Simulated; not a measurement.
# Ir4Ti4, a composed functional: a self-consistent calculation at fixed positions

Program: an electronic-structure code (development build), plane waves with its own PAW datasets. The cell is strained, with displaced atoms. It was generated, and needn't be a real material.

## Input

Lengths are in Å, energies in eV and positions fractional. Keys for the starting density, mixing and convergence are left out.

```yaml
crystal:
  lattice:
    - [5.871041, 2.798099, 0.050534]
    - [-0.144119, 5.884436, 0.141363]
    - [-0.011868, 0.083271, 3.507754]
  atoms:
    - { symbol: Ir, position: [0.012462, 0.033479, 0.98081] }
    - { symbol: Ir, position: [0.999607, 0.540593, 0.007534] }
    - { symbol: Ir, position: [0.489897, 0.266835, 0.972455] }
    - { symbol: Ir, position: [0.481917, 0.770859, 0.004667] }
    - { symbol: Ti, position: [0.246922, 0.14124, 0.50216] }
    - { symbol: Ti, position: [0.262253, 0.593164, 0.446742] }
    - { symbol: Ti, position: [0.736318, 0.372167, 0.471443] }
    - { symbol: Ti, position: [0.779637, 0.871978, 0.443315] }
kpoints:
  mp_grid: { grid: [3, 4, 5], shift: [0.0, 0.0, 0.5] }
magnetization:
  spin_polarized: false
scf:
  occupations: { method: fermi_dirac, width: 0.0908 }
  lower_state_search: "off"
hamiltonian:
  pseudopotentials: { kind: paw }
  xc: { exchange: r2scan, correlation: pbe }
basis:
  ecutwfc: 500
```

## Result

- Free energy: -57809.3463 eV per cell, -7226.1683 eV per atom (its zero depends on the PAW datasets)
- Energy extrapolated to zero smearing: -57809.2403 eV per cell
- Valence electrons: 116
- k-points at the start of the run: 31
- Spin: not polarised

Electrons near each atom are the smooth valence density's integral over a sphere (radii in Å: Ir 1.40, Ti 1.40). The spheres may overlap, only waves up to 11 Å⁻¹ are summed, and the values aren't ionic charges.

| Atom | Electrons |
|---|---|
| Ir 1 | 16.14 |
| Ir 2 | 16.20 |
| Ir 3 | 16.21 |
| Ir 4 | 16.06 |
| Ti 5 | 11.19 |
| Ti 6 | 11.36 |
| Ti 7 | 11.06 |
| Ti 8 | 11.08 |

Long-wave Fourier components of the smooth valence density, as the integral over the cell of the density times exp(-iG·r), in electrons:

| h k l | d, Å | Re | Im |
|---|---|---|---|
| 1 0 0 | 5.938 | 0.51 | -3.92 |
| 0 1 0 | 5.370 | -1.55 | -1.63 |
| 1 1 0 | 5.167 | 0.71 | 2.74 |
| 0 0 1 | 3.505 | 13.9 | -4.48 |
| 1 -1 0 | 3.359 | 3.27 | -1.11 |
| 2 1 0 | 3.211 | -3.26 | 2.50 |
| 1 0 -1 | 3.025 | -1.82 | -1.31 |
| 1 0 1 | 3.012 | 1.54 | -3.08 |
| 0 1 1 | 2.998 | 6.42 | 5.31 |
| 2 0 0 | 2.969 | 11.0 | 4.26 |
| 1 1 1 | 2.955 | 1.44 | -1.62 |
| 1 2 0 | 2.937 | 8.55 | -13.3 |
| 0 1 -1 | 2.875 | -2.89 | 0.02 |
| 1 1 -1 | 2.849 | -1.78 | -2.75 |

This state isn't known to be the ground state.
